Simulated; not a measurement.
# Ce2P2O8, PBE: a self-consistent calculation at fixed positions

Program: an electronic-structure code (development build), plane waves with its own PAW datasets. The cell is a known structure type with other elements put in, then strained and with its atoms displaced. It was generated, and needn't be a real material.

## Input

Lengths are in Å, energies in eV and positions fractional. Keys for the starting density, mixing and convergence are left out.

```yaml
crystal:
  lattice:
    - [-3.592517, 3.609183, 3.110372]
    - [3.622587, -3.651641, 3.193263]
    - [3.650588, 3.709713, -3.158896]
  atoms:
    - { symbol: Ce, position: [0.89156, 0.127636, 0.747107] }
    - { symbol: Ce, position: [0.116527, 0.87343, 0.247251] }
    - { symbol: P, position: [0.638753, 0.374952, 0.245205] }
    - { symbol: P, position: [0.37982, 0.63543, 0.744989] }
    - { symbol: O, position: [0.29727, 0.22322, 0.074131] }
    - { symbol: O, position: [0.200358, 0.628071, 0.920609] }
    - { symbol: O, position: [0.649955, 0.21298, 0.424339] }
    - { symbol: O, position: [0.225224, 0.290308, 0.568997] }
    - { symbol: O, position: [0.711305, 0.791634, 0.921334] }
    - { symbol: O, position: [0.776075, 0.707181, 0.415453] }
    - { symbol: O, position: [0.360354, 0.786653, 0.578859] }
    - { symbol: O, position: [0.77685, 0.347658, 0.084219] }
kpoints:
  mp_grid: { grid: [4, 4, 4], shift: [0.0, 0.0, 0.0] }
magnetization:
  spin_polarized: false
scf:
  occupations: { method: fermi_dirac }
  lower_state_search: "off"
hamiltonian:
  pseudopotentials: { kind: paw }
  xc: pbe
basis:
  ecutwfc: 420
```

## Result

- Free energy: -19215.7500 eV per cell, -1601.3125 eV per atom (its zero depends on the PAW datasets)
- Energy extrapolated to zero smearing: -19215.4324 eV per cell
- Valence electrons: 82
- k-points at the start of the run: 36
- Spin: not polarised

Electrons near each atom are the smooth valence density's integral over a sphere (radii in Å: Ce 1.40, P 1.39, O 0.95). The spheres may overlap, only waves up to 11 Å⁻¹ are summed, and the values aren't ionic charges.

| Atom | Electrons |
|---|---|
| Ce 1 | 9.31 |
| Ce 2 | 9.30 |
| P 3 | 8.66 |
| P 4 | 7.97 |
| O 5 | 5.79 |
| O 6 | 5.76 |
| O 7 | 5.77 |
| O 8 | 5.77 |
| O 9 | 5.83 |
| O 10 | 5.81 |
| O 11 | 5.86 |
| O 12 | 5.98 |

Long-wave Fourier components of the smooth valence density, as its integral over the cell times exp(-iG·r), in electrons:

| h k l | d, Å | Re | Im |
|---|---|---|---|
| 0 0 1 | 5.200 | -0.15 | -0.41 |
| 1 -1 0 | 5.117 | 0.58 | 0.43 |
| 0 1 -1 | 4.808 | -1.41 | -0.49 |
| 0 1 0 | 4.786 | 1.90 | -0.61 |
| 1 0 0 | 4.744 | 2.45 | 0.40 |
| 1 0 -1 | 4.740 | 0.49 | -0.18 |
| 1 -1 1 | 3.659 | -24.5 | -0.21 |
| 1 -1 -1 | 3.636 | 24.3 | -0.59 |
| 1 1 -1 | 3.151 | -0.91 | 1.98 |
| 0 1 -2 | 2.926 | 6.50 | -0.94 |
| 0 1 1 | 2.911 | -6.05 | 0.06 |
| 1 0 1 | 2.907 | 7.09 | 0.19 |
| 1 -2 1 | 2.906 | 4.62 | 0.55 |
| 1 0 -2 | 2.905 | 5.11 | -1.66 |

This state isn't known to be the ground state.
